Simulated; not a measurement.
# Cr2F11Hf2Cs, r2SCAN: a self-consistent calculation at fixed positions

Program: an electronic-structure code (development build), plane waves with its own PAW datasets. The cell is a known structure type with other elements put in, then strained and with its atoms displaced. It was generated, and needn't be a real material.

## Input

Lengths are in Å, energies in eV and positions fractional. Keys for the starting density, mixing and convergence are left out.

```yaml
crystal:
  lattice:
    - [0.037737, 5.878484, 0.145648]
    - [5.91688, 0.037737, -0.100692]
    - [3.102841, 2.776533, -7.056967]
  atoms:
    - { symbol: Cr, position: [0.628517, 0.632191, 0.735435] }
    - { symbol: Cr, position: [0.381559, 0.383993, 0.241904] }
    - { symbol: F, position: [0.580811, 0.586964, 0.264129] }
    - { symbol: F, position: [0.579399, 0.143551, 0.277267] }
    - { symbol: F, position: [0.149444, 0.15038, 0.262447] }
    - { symbol: F, position: [0.138227, 0.590249, 0.286523] }
    - { symbol: F, position: [0.400901, 0.843242, 0.730493] }
    - { symbol: F, position: [0.397859, 0.401377, 0.740588] }
    - { symbol: F, position: [0.85969, 0.379815, 0.74178] }
    - { symbol: F, position: [0.847211, 0.857308, 0.74675] }
    - { symbol: F, position: [0.230392, 0.258866, 0.508478] }
    - { symbol: F, position: [0.745136, 0.742679, 0.493381] }
    - { symbol: F, position: [0.506492, 0.484875, 0.025278] }
    - { symbol: Hf, position: [0.738988, 0.257961, 0.502486] }
    - { symbol: Hf, position: [0.257191, 0.754613, 0.507087] }
    - { symbol: Cs, position: [0.003284, 0.999621, 0.991293] }
kpoints:
  mp_grid: { grid: [3, 4, 3], shift: [0.0, 0.5, 0.5] }
magnetization:
  spin_polarized: false
scf:
  occupations: { method: fermi_dirac, width: 0.0647 }
  lower_state_search: "off"
hamiltonian:
  pseudopotentials: { kind: paw }
  xc: r2scan
basis:
  ecutwfc: 500
```

## Result

- Free energy: -52826.4047 eV per cell, -3301.6503 eV per atom (its zero depends on the PAW datasets)
- Energy extrapolated to zero smearing: -52826.3034 eV per cell
- Valence electrons: 166
- k-points at the start of the run: 18
- Spin: not polarised

Electrons near each atom are the smooth valence density's integral over a sphere (radii in Å: Cr 1.40, F 0.96, Hf 1.40, Cs 1.40). The spheres may overlap, only waves up to 11 Å⁻¹ are summed, and the values aren't ionic charges.

| Atom | Electrons |
|---|---|
| Cr 1 | 14.97 |
| Cr 2 | 16.49 |
| F 3 | 6.78 |
| F 4 | 6.77 |
| F 5 | 6.74 |
| F 6 | 6.75 |
| F 7 | 6.77 |
| F 8 | 6.74 |
| F 9 | 6.72 |
| F 10 | 6.73 |
| F 11 | 6.75 |
| F 12 | 6.80 |
| F 13 | 6.98 |
| Hf 14 | 23.45 |
| Hf 15 | 23.45 |
| Cs 16 | 6.71 |

Long-wave Fourier components of the smooth valence density, as its integral over the cell times exp(-iG·r), in electrons:

| h k l | d, Å | Re | Im |
|---|---|---|---|
| 0 0 1 | 7.069 | -52.8 | 1.08 |
| 0 1 1 | 5.526 | -20.7 | 1.00 |
| 1 0 0 | 5.523 | -25.3 | -0.56 |
| 0 1 0 | 5.389 | -24.0 | -0.96 |
| 1 0 1 | 5.328 | -19.1 | 2.62 |
| 1 1 1 | 4.197 | 6.15 | 3.07 |
| 1 -1 0 | 4.138 | 6.03 | 0.03 |
| 1 0 -1 | 3.770 | 20.9 | -2.33 |
| 0 1 2 | 3.751 | 18.7 | 3.16 |
| 1 -1 -1 | 3.669 | 40.3 | 2.08 |
| 1 1 0 | 3.627 | 36.8 | -1.32 |
| 0 1 -1 | 3.624 | 20.1 | -4.26 |
| 1 1 2 | 3.591 | 30.7 | -5.72 |
| 1 0 2 | 3.588 | 15.8 | 5.73 |

This state isn't known to be the ground state.
